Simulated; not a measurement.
# Na6Al2P4, a composed functional: a self-consistent calculation at fixed positions

Program: an electronic-structure code (development build), plane waves with its own PAW datasets. The cell is strained, with displaced atoms. It was generated, and needn't be a real material.

## Input

Lengths are in Å, energies in eV and positions fractional. Keys for the starting density, mixing and convergence are left out.

```yaml
crystal:
  lattice:
    - [-0.118035, -0.099279, 5.64835]
    - [6.924629, 0.099911, -0.131553]
    - [3.618646, 6.664022, -2.997726]
  atoms:
    - { symbol: Na, position: [0.257248, 0.504023, 0.99871] }
    - { symbol: Na, position: [0.721702, 0.522649, 0.970385] }
    - { symbol: Al, position: [0.257998, 0.019002, 0.029749] }
    - { symbol: Al, position: [0.753959, 0.986702, 0.005844] }
    - { symbol: P, position: [0.091191, 0.080255, 0.208688] }
    - { symbol: P, position: [0.906333, 0.881037, 0.821136] }
    - { symbol: P, position: [0.413194, 0.306349, 0.808153] }
    - { symbol: P, position: [0.609821, 0.683112, 0.212536] }
    - { symbol: Na, position: [0.309516, 0.027976, 0.598468] }
    - { symbol: Na, position: [0.704811, 0.025359, 0.380163] }
    - { symbol: Na, position: [0.201966, 0.619869, 0.385165] }
    - { symbol: Na, position: [0.801794, 0.402334, 0.601636] }
kpoints:
  mp_grid: { grid: [4, 3, 3], shift: [0.0, 0.0, 0.5] }
magnetization:
  spin_polarized: false
scf:
  occupations: { method: fermi_dirac }
  lower_state_search: "off"
hamiltonian:
  pseudopotentials: { kind: paw }
  xc: { exchange: slater, correlation: lda }
basis:
  ecutwfc: 420
```

## Result

- Free energy: -12734.6764 eV per cell, -1061.2230 eV per atom (its zero depends on the PAW datasets)
- Energy extrapolated to zero smearing: -12734.6760 eV per cell
- Valence electrons: 80
- k-points at the start of the run: 19
- Spin: not polarised

Electrons near each atom are the smooth valence density's integral over a sphere (radii in Å: Na 1.40, Al 1.40, P 1.39). The spheres may overlap, only waves up to 11 Å⁻¹ are summed, and the values aren't ionic charges.

| Atom | Electrons |
|---|---|
| Na 1 | 8.41 |
| Na 2 | 8.47 |
| Al 3 | 2.38 |
| Al 4 | 2.48 |
| P 5 | 4.71 |
| P 6 | 4.52 |
| P 7 | 4.57 |
| P 8 | 4.54 |
| Na 9 | 8.28 |
| Na 10 | 8.27 |
| Na 11 | 8.33 |
| Na 12 | 8.33 |

Long-wave Fourier components of the smooth valence density, as the integral over the cell of the density times exp(-iG·r), in electrons:

| h k l | d, Å | Re | Im |
|---|---|---|---|
| 0 0 1 | 6.560 | 0.50 | -0.69 |
| 0 1 1 | 6.192 | -4.30 | -0.17 |
| 0 1 0 | 6.050 | -5.27 | 0.23 |
| 1 0 -1 | 5.247 | 0.08 | 1.00 |
| 1 0 0 | 5.122 | -1.84 | 0.56 |
| 1 -1 -1 | 4.459 | 1.36 | -0.09 |
| 1 1 0 | 4.291 | 1.84 | 0.96 |
| 1 -1 -2 | 3.766 | 7.90 | -0.63 |
| 0 1 2 | 3.744 | -22.1 | -2.38 |
| 0 1 -1 | 3.650 | -21.2 | 5.34 |
| 1 -1 0 | 3.614 | -4.16 | -1.95 |
| 1 1 -1 | 3.604 | -7.81 | 4.23 |
| 1 1 1 | 3.578 | 8.94 | -1.32 |
| 1 0 -2 | 3.513 | 1.39 | -1.18 |

This state isn't known to be the ground state.
